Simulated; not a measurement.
# Ba3As4Sr4, a composed functional: a self-consistent calculation at fixed positions

Program: an electronic-structure code (development build), plane waves with its own PAW datasets. The cell is a known structure type with other elements put in, then strained and with its atoms displaced. It was generated, and needn't be a real material.

## Input

Lengths are in Å, energies in eV and positions fractional. Keys for the starting density, mixing and convergence are left out.

```yaml
crystal:
  lattice:
    - [-0.032556, 7.891529, 0.154055]
    - [5.289418, -0.021346, -0.082486]
    - [2.765602, 3.76712, -8.601628]
  atoms:
    - { symbol: Ba, position: [0.020776, 0.018003, 0.008113] }
    - { symbol: Ba, position: [0.648659, 0.139753, 0.739271] }
    - { symbol: Ba, position: [0.350574, 0.912704, 0.252728] }
    - { symbol: As, position: [0.675062, 0.499238, 0.004971] }
    - { symbol: As, position: [0.322655, 0.515675, 0.013788] }
    - { symbol: As, position: [0.215717, 0.222346, 0.569764] }
    - { symbol: As, position: [0.785671, 0.801149, 0.413869] }
    - { symbol: Sr, position: [0.630583, 0.313262, 0.359841] }
    - { symbol: Sr, position: [0.016927, 0.322033, 0.348629] }
    - { symbol: Sr, position: [0.384718, 0.691448, 0.638533] }
    - { symbol: Sr, position: [0.981165, 0.690273, 0.635584] }
kpoints:
  mp_grid: { grid: [3, 4, 2], shift: [0.5, 0.5, 0.0] }
magnetization:
  spin_polarized: false
scf:
  occupations: { method: gaussian, width: 0.0386 }
  lower_state_search: "off"
hamiltonian:
  pseudopotentials: { kind: paw }
  xc: { exchange: { slater: 0.68, rpbe: 0.32 }, correlation: lda }
basis:
  ecutwfc: 420
```

## Result

- Free energy: -50803.2604 eV per cell, -4618.4782 eV per atom (its zero depends on the PAW datasets)
- Energy extrapolated to zero smearing: -50803.2535 eV per cell
- Valence electrons: 130
- k-points at the start of the run: 12
- Spin: not polarised

Electrons near each atom are the smooth valence density's integral over a sphere (radii in Å: Ba 1.40, As 1.40, Sr 1.40). The spheres may overlap, only waves up to 11 Å⁻¹ are summed, and the values aren't ionic charges.

| Atom | Electrons |
|---|---|
| Ba 1 | 7.35 |
| Ba 2 | 7.40 |
| Ba 3 | 7.40 |
| As 4 | 13.88 |
| As 5 | 13.92 |
| As 6 | 14.10 |
| As 7 | 14.15 |
| Sr 8 | 8.19 |
| Sr 9 | 8.21 |
| Sr 10 | 8.15 |
| Sr 11 | 8.16 |

Long-wave Fourier components of the smooth valence density, as its integral over the cell times exp(-iG·r), in electrons:

| h k l | d, Å | Re | Im |
|---|---|---|---|
| 0 0 1 | 8.629 | -11.1 | -4.06 |
| 1 0 0 | 7.281 | -3.21 | -0.47 |
| 1 0 1 | 7.071 | -5.38 | -2.13 |
| 0 1 1 | 5.100 | -18.7 | 0.41 |
| 0 1 0 | 5.012 | -14.6 | -1.31 |
| 1 0 -1 | 4.736 | -19.3 | -0.14 |
| 1 0 2 | 4.564 | -25.2 | -1.18 |
| 1 -1 0 | 4.407 | 20.4 | 0.28 |
| 1 1 1 | 4.377 | 23.1 | -1.85 |
| 0 0 2 | 4.315 | 27.2 | -2.90 |
| 1 -1 -1 | 4.003 | 0.08 | 0.73 |
| 0 1 2 | 3.955 | -18.3 | 3.90 |
| 2 0 1 | 3.943 | 5.70 | 0.61 |
| 1 1 2 | 3.910 | 1.51 | -3.05 |

This state isn't known to be the ground state.
